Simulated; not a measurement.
# Cs3As2O8, PBE: a self-consistent calculation at fixed positions

Program: an electronic-structure code (development build), plane waves with its own PAW datasets. The cell is a known structure type with other elements put in, then strained and with its atoms displaced. It was generated, and needn't be a real material.

## Input

Lengths are in Å, energies in eV and positions fractional. Keys for the starting density, mixing and convergence are left out.

```yaml
crystal:
  lattice:
    - [3.005685, 5.159864, -0.002377]
    - [-2.933963, 5.118456, -0.003498]
    - [-0.022536, -3.430252, 7.225804]
  atoms:
    - { symbol: Cs, position: [0.998517, 0.985518, 0.976225] }
    - { symbol: Cs, position: [0.192978, 0.210022, 0.621564] }
    - { symbol: Cs, position: [0.795934, 0.796915, 0.39619] }
    - { symbol: As, position: [0.402982, 0.407104, 0.215155] }
    - { symbol: As, position: [0.600544, 0.594009, 0.782836] }
    - { symbol: O, position: [0.293833, 0.751064, 0.30475] }
    - { symbol: O, position: [0.283174, 0.255134, 0.29745] }
    - { symbol: O, position: [0.747552, 0.272131, 0.311095] }
    - { symbol: O, position: [0.725037, 0.235224, 0.698134] }
    - { symbol: O, position: [0.258428, 0.721504, 0.699219] }
    - { symbol: O, position: [0.715807, 0.754607, 0.697368] }
    - { symbol: O, position: [0.321009, 0.32137, 0.973344] }
    - { symbol: O, position: [0.656711, 0.677402, 0.014441] }
kpoints:
  mp_grid: { grid: [4, 4, 3], shift: [0.5, 0.0, 0.5] }
magnetization:
  spin_polarized: false
scf:
  occupations: { method: fermi_dirac }
  lower_state_search: "off"
hamiltonian:
  pseudopotentials: { kind: paw }
  xc: pbe
basis:
  ecutwfc: 420
```

## Result

- Free energy: -31257.1310 eV per cell, -2404.3947 eV per atom (its zero depends on the PAW datasets)
- Energy extrapolated to zero smearing: -31256.8676 eV per cell
- Valence electrons: 105
- k-points at the start of the run: 24
- Spin: not polarised

Electrons near each atom are the smooth valence density's integral over a sphere (radii in Å: Cs 1.40, As 1.40, O 0.95). The spheres may overlap, only waves up to 11 Å⁻¹ are summed, and the values aren't ionic charges.

| Atom | Electrons |
|---|---|
| Cs 1 | 6.71 |
| Cs 2 | 6.76 |
| Cs 3 | 6.75 |
| As 4 | 15.98 |
| As 5 | 16.02 |
| O 6 | 5.61 |
| O 7 | 5.56 |
| O 8 | 5.58 |
| O 9 | 5.58 |
| O 10 | 5.63 |
| O 11 | 5.56 |
| O 12 | 5.62 |
| O 13 | 5.67 |

Long-wave Fourier components of the smooth valence density, as its integral over the cell times exp(-iG·r), in electrons:

| h k l | d, Å | Re | Im |
|---|---|---|---|
| 0 0 1 | 7.224 | 1.98 | 2.26 |
| 1 0 0 | 5.032 | -20.9 | 0.14 |
| 1 1 -1 | 5.001 | -18.9 | 0.06 |
| 0 1 0 | 4.974 | -17.6 | 0.50 |
| 1 0 -1 | 4.669 | 10.4 | -2.78 |
| 1 1 0 | 4.641 | 9.34 | -0.03 |
| 0 1 -1 | 4.625 | 9.65 | -0.95 |
| 1 0 1 | 3.741 | -20.2 | 0.20 |
| 1 1 -2 | 3.731 | -19.5 | -1.07 |
| 0 1 1 | 3.716 | -20.1 | 1.10 |
| 0 0 2 | 3.612 | -28.1 | 1.89 |
| 1 0 -2 | 3.323 | 22.7 | 0.19 |
| 1 1 1 | 3.311 | 20.0 | -0.09 |
| 0 1 -2 | 3.307 | 20.1 | 0.30 |

This state isn't known to be the ground state.
